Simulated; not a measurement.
# Br2O2Sc2, PBE: a self-consistent calculation at fixed positions

Program: an electronic-structure code (development build), plane waves with its own PAW datasets. The cell is strained, with displaced atoms. It was generated, and needn't be a real material.

## Input

Lengths are in Å, energies in eV and positions fractional. Keys for the starting density, mixing and convergence are left out.

```yaml
crystal:
  lattice:
    - [3.538701, -0.021856, 0.013777]
    - [-0.024342, 3.937208, 0.022566]
    - [0.033758, 0.049649, 8.761977]
  atoms:
    - { symbol: Br, position: [0.256773, 0.279621, 0.134097] }
    - { symbol: Br, position: [0.703234, 0.684958, 0.825378] }
    - { symbol: O, position: [0.783042, 0.752719, 0.475765] }
    - { symbol: O, position: [0.226265, 0.29227, 0.514741] }
    - { symbol: Sc, position: [0.739002, 0.262948, 0.39081] }
    - { symbol: Sc, position: [0.297804, 0.730969, 0.620237] }
kpoints:
  mp_grid: { grid: [5, 5, 2], shift: [0.0, 0.5, 0.0] }
magnetization:
  spin_polarized: false
scf:
  occupations: { method: gaussian, width: 0.0628 }
  lower_state_search: "off"
hamiltonian:
  pseudopotentials: { kind: paw }
  xc: pbe
basis:
  ecutwfc: 420
```

## Result

- Free energy: -10983.4313 eV per cell, -1830.5719 eV per atom (its zero depends on the PAW datasets)
- Energy extrapolated to zero smearing: -10983.4313 eV per cell
- Valence electrons: 48
- k-points at the start of the run: 26
- Spin: not polarised

Electrons near each atom are the smooth valence density's integral over a sphere (radii in Å: Br 1.40, O 0.95, Sc 1.40). The spheres may overlap, only waves up to 11 Å⁻¹ are summed, and the values aren't ionic charges.

| Atom | Electrons |
|---|---|
| Br 1 | 6.07 |
| Br 2 | 6.22 |
| O 3 | 5.73 |
| O 4 | 5.76 |
| Sc 5 | 9.82 |
| Sc 6 | 9.99 |

Long-wave Fourier components of the smooth valence density, as the integral over the cell of the density times exp(-iG·r), in electrons:

| h k l | d, Å | Re | Im |
|---|---|---|---|
| 0 0 1 | 8.761 | -19.5 | 1.01 |
| 0 0 2 | 4.381 | 9.17 | -0.53 |
| 0 1 0 | 3.937 | -5.27 | -0.05 |
| 0 1 1 | 3.606 | -13.0 | -1.93 |
| 0 1 -1 | 3.576 | 15.3 | 0.45 |
| 1 0 0 | 3.538 | -2.10 | 0.06 |
| 1 0 1 | 3.290 | 3.93 | -3.18 |
| 1 0 -1 | 3.272 | -4.73 | 0.76 |
| 0 1 2 | 2.945 | 4.91 | -1.89 |
| 0 0 3 | 2.920 | -6.58 | -3.50 |
| 0 1 -2 | 2.912 | -5.88 | -2.13 |
| 1 0 2 | 2.763 | -15.8 | 0.58 |
| 1 0 -2 | 2.742 | 19.2 | -1.44 |
| 1 -1 0 | 2.648 | 1.52 | 2.47 |

This state isn't known to be the ground state.
